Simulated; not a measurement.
# Dy2Br12Li2Rb4, a composed functional +U: a self-consistent calculation at fixed positions

Program: an electronic-structure code (development build), plane waves with its own PAW datasets. The cell is strained, with displaced atoms. It was generated, and needn't be a real material.

## Input

Lengths are in Å, energies in eV and positions fractional. Keys for the starting density, mixing and convergence are left out.

```yaml
crystal:
  lattice:
    - [-3.758634, 11.783133, 5.461643]
    - [7.540818, -0.037598, 0.095153]
    - [3.683437, 3.844581, -5.340078]
  atoms:
    - { symbol: Dy, position: [0.99909, 0.996729, 0.001052], spin: 5.0 }
    - { symbol: Dy, position: [0.501124, 0.999492, 0.502778], spin: -5.0 }
    - { symbol: Br, position: [0.124416, 0.259639, 0.616742] }
    - { symbol: Br, position: [0.621206, 0.24778, 0.124973] }
    - { symbol: Br, position: [0.376924, 0.748973, 0.881781] }
    - { symbol: Br, position: [0.879203, 0.763471, 0.370194] }
    - { symbol: Li, position: [0.254714, 0.496758, 0.249698] }
    - { symbol: Li, position: [0.746386, 0.50542, 0.749433] }
    - { symbol: Br, position: [0.120388, 0.247784, 0.131347] }
    - { symbol: Br, position: [0.621589, 0.251795, 0.62823] }
    - { symbol: Br, position: [0.127894, 0.760923, 0.120358] }
    - { symbol: Br, position: [0.626519, 0.744567, 0.629753] }
    - { symbol: Br, position: [0.374509, 0.747304, 0.386433] }
    - { symbol: Br, position: [0.871809, 0.752177, 0.866207] }
    - { symbol: Br, position: [0.374869, 0.246208, 0.371598] }
    - { symbol: Br, position: [0.873006, 0.255029, 0.872978] }
    - { symbol: Rb, position: [0.368929, 0.236465, 0.877035] }
    - { symbol: Rb, position: [0.875805, 0.244786, 0.380557] }
    - { symbol: Rb, position: [0.128347, 0.756447, 0.625105] }
    - { symbol: Rb, position: [0.628672, 0.749974, 0.133035] }
kpoints:
  mp_grid: { grid: [2, 3, 3], shift: [0.0, 0.0, 0.5] }
magnetization:
  spin_polarized: true
scf:
  occupations: { method: fermi_dirac }
hamiltonian:
  pseudopotentials: { kind: paw }
  xc: { exchange: { rpbe: 0.51, pbe: 0.49 }, correlation: pbe }
  hubbard:
    projectors: all-electron-ortho-atomic
    sites: [{ species: Dy, l: f, u_eff: 6.62 }]
basis:
  ecutwfc: 420
```

## Result

- Free energy: -68186.1243 eV per cell, -3409.3062 eV per atom (its zero depends on the PAW datasets)
- Energy extrapolated to zero smearing: -68186.1243 eV per cell
- Valence electrons: 166
- k-points at the start of the run: 10
- Spin: collinear
- Total spin moment of the cell: about 0.0 μB

Electrons near each atom are the smooth valence density's integral over a sphere (radii in Å: Dy 1.40, Br 1.40, Li 1.40, Rb 1.40). The spheres may overlap, only waves up to 11 Å⁻¹ are summed, and the values aren't ionic charges. The spin moments are the program's own, from other spheres that don't overlap.

| Atom | Electrons | Spin moment, μB |
|---|---|---|
| Dy 1 | 17.76 | 4.98 |
| Dy 2 | 17.77 | -4.98 |
| Br 3 | 6.15 | 0.00 |
| Br 4 | 6.16 | 0.01 |
| Br 5 | 6.16 | 0.00 |
| Br 6 | 6.17 | -0.01 |
| Li 7 | 2.54 | 0.00 |
| Li 8 | 2.57 | 0.00 |
| Br 9 | 6.16 | -0.01 |
| Br 10 | 6.17 | 0.01 |
| Br 11 | 6.16 | -0.01 |
| Br 12 | 6.16 | 0.01 |
| Br 13 | 6.17 | 0.00 |
| Br 14 | 6.16 | -0.01 |
| Br 15 | 6.16 | 0.01 |
| Br 16 | 6.14 | 0.00 |
| Rb 17 | 7.43 | 0.00 |
| Rb 18 | 7.43 | 0.00 |
| Rb 19 | 7.43 | 0.00 |
| Rb 20 | 7.43 | 0.00 |

Long-wave Fourier components of the smooth valence density, as its integral over the cell times exp(-iG·r), in electrons:

| h k l | d, Å | Re | Im |
|---|---|---|---|
| 1 0 0 | 12.771 | -0.04 | -0.03 |
| 1 -1 0 | 6.532 | 0.91 | -0.32 |
| 0 0 1 | 6.516 | -0.60 | 0.21 |
| 0 1 1 | 6.402 | -0.17 | -0.22 |
| 2 0 0 | 6.385 | 29.4 | -0.01 |
| 1 0 1 | 6.289 | 29.1 | -0.45 |
| 0 1 0 | 6.263 | 31.2 | 0.41 |
| 1 -1 -1 | 6.116 | 28.5 | -0.03 |
| 2 -1 0 | 5.453 | 32.8 | 1.49 |
| 1 0 -1 | 5.416 | 32.8 | 0.60 |
| 1 1 1 | 5.398 | 32.8 | -0.51 |
| 2 0 1 | 5.046 | -0.87 | -0.26 |
| 1 1 0 | 5.011 | 0.23 | -0.12 |
| 2 -1 -1 | 4.918 | -0.18 | -0.62 |

This state isn't known to be the ground state. An open f shell has many self-consistent states, and a run often ends in a higher one.
